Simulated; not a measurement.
# Fe2Zn2S2, HSE06: a self-consistent calculation at fixed positions

Program: an electronic-structure code (development build), plane waves with its own PAW datasets. The cell is a known structure type with other elements put in, at an estimated volume. It was generated, and needn't be a real material.

## Input

Lengths are in Å, energies in eV and positions fractional. Keys for the starting density, mixing and convergence are left out.

```yaml
crystal:
  lattice:
    - [2.29684, 3.97824, 0.0]
    - [-2.29684, 3.97824, 0.0]
    - [0.0, 0.0, 7.544269]
  atoms:
    - { symbol: Fe, position: [0.0, 0.0, 0.0], spin: 4.0 }
    - { symbol: Fe, position: [0.0, 0.0, 0.5], spin: 4.0 }
    - { symbol: Zn, position: [0.6667, 0.6666, 0.25], spin: 0.0 }
    - { symbol: Zn, position: [0.3334, 0.3333, 0.75], spin: 0.0 }
    - { symbol: S, position: [0.3333, 0.3334, 0.25], spin: 0.0 }
    - { symbol: S, position: [0.6666, 0.6667, 0.75], spin: 0.0 }
kpoints:
  mp_grid: { grid: [3, 3, 1], shift: [0, 0, 0] }
magnetization:
  spin_polarized: true
scf:
  occupations: { method: gaussian, width: 0.0596 }
hamiltonian:
  pseudopotentials: { kind: paw }
  xc: hse06
total_charge: -1
basis:
  ecutwfc: 420
```

## Result

The hybrid ran on the mesh above. Its free energy and density were then corrected to a 5×5×3 mesh, by adding the change that a PBE run showed between the two meshes.

- Free energy: -17391.1286 eV per cell, -2898.5214 eV per atom (its zero depends on the PAW datasets)
- Valence electrons: 69
- Spin: collinear
- Total spin moment of the cell: about 6.3 μB

Electrons near each atom are the smooth valence density's integral over a sphere (radii in Å: Fe 1.40, Zn 1.40, S 1.32). The spheres may overlap, only waves up to 11 Å⁻¹ are summed, and the values aren't ionic charges. The spin moments are the program's own, from other spheres that don't overlap.

| Atom | Electrons | Spin moment, μB |
|---|---|---|
| Fe 1 | 14.89 | 3.20 |
| Fe 2 | 14.89 | 3.20 |
| Zn 3 | 10.94 | 0.00 |
| Zn 4 | 10.94 | 0.00 |
| S 5 | 5.17 | -0.02 |
| S 6 | 5.17 | -0.02 |

Long-wave Fourier components of the smooth valence density, as its integral over the cell times exp(-iG·r), in electrons:

| h k l | d, Å | Re | Im |
|---|---|---|---|
| 0 1 0 | 3.978 | 12.5 | 0.00 |
| 1 0 0 | 3.978 | 12.5 | 0.00 |
| 1 1 0 | 3.978 | 12.5 | 0.00 |
| 0 0 2 | 3.772 | -0.49 | 0.00 |
| 0 1 1 | 3.519 | 10.0 | 0.01 |
| 0 1 -1 | 3.519 | -10.0 | -0.01 |
| 1 0 1 | 3.519 | 10.0 | -0.01 |
| 1 0 -1 | 3.519 | -10.0 | 0.01 |
| 1 1 1 | 3.519 | -10.0 | 0.00 |
| 1 1 -1 | 3.519 | 10.0 | 0.00 |
| 0 1 2 | 2.737 | 31.8 | 0.00 |
| 0 1 -2 | 2.737 | 31.8 | 0.00 |
| 1 0 2 | 2.737 | 31.8 | 0.00 |
| 1 0 -2 | 2.737 | 31.8 | 0.00 |

This state isn't known to be the ground state. A hybrid can settle in a wrong state on a partly filled d or f shell, so these values are doubtful.
